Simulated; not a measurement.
# H2La, r2SCAN: a self-consistent calculation at fixed positions

Program: an electronic-structure code (development build), plane waves with its own PAW datasets. The cell matches entry 1538924 of the Crystallography Open Database, at 0.989 times its volume per atom.

## Input

Lengths are in Å, energies in eV and positions fractional. Keys for the starting density, mixing and convergence are left out.

```yaml
crystal:
  lattice:
    - [0.0, 2.812319, 2.812319]
    - [2.812319, 0.0, 2.812319]
    - [2.812319, 2.812319, 0.0]
  atoms:
    - { symbol: H, position: [0.25, 0.25, 0.25] }
    - { symbol: H, position: [0.75, 0.75, 0.75] }
    - { symbol: La, position: [0.0, 0.0, 0.0] }
kpoints:
  mp_grid: { grid: [6, 6, 6], shift: [0.0, 0.0, 0.0] }
magnetization:
  spin_polarized: false
scf:
  occupations: { method: fermi_dirac }
  lower_state_search: "off"
hamiltonian:
  pseudopotentials: { kind: paw }
  xc: r2scan
basis:
  ecutwfc: 500
```

## Result

- Free energy: -6298.7942 eV per cell, -2099.5981 eV per atom (its zero depends on the PAW datasets)
- Energy extrapolated to zero smearing: -6298.7837 eV per cell
- Valence electrons: 13
- k-points at the start of the run: 16
- Spin: not polarised

Electrons near each atom are the smooth valence density's integral over a sphere (radii in Å: H 0.66, La 1.40). The spheres may overlap, only waves up to 11 Å⁻¹ are summed, and the values aren't ionic charges.

| Atom | Electrons |
|---|---|
| H 1 | 0.69 |
| H 2 | 0.69 |
| La 3 | 8.16 |

Long-wave Fourier components of the smooth valence density, as its integral over the cell times exp(-iG·r), in electrons:

| h k l | d, Å | Re | Im |
|---|---|---|---|
| 0 0 1 | 3.247 | 4.47 | 0.00 |
| 0 1 0 | 3.247 | 4.47 | 0.00 |
| 1 0 0 | 3.247 | 4.47 | 0.00 |
| 1 1 1 | 3.247 | 4.47 | 0.00 |
| 0 1 1 | 2.812 | 2.09 | 0.00 |
| 1 0 1 | 2.812 | 2.09 | 0.00 |
| 1 1 0 | 2.812 | 2.09 | 0.00 |
| 0 1 -1 | 1.989 | 2.40 | 0.00 |
| 1 0 -1 | 1.989 | 2.40 | 0.00 |
| 1 1 2 | 1.989 | 2.40 | 0.00 |
| 1 2 1 | 1.989 | 2.40 | 0.00 |
| 1 -1 0 | 1.989 | 2.40 | 0.00 |
| 2 1 1 | 1.989 | 2.40 | 0.00 |
| 0 1 2 | 1.696 | 0.58 | 0.00 |

This state isn't known to be the ground state.
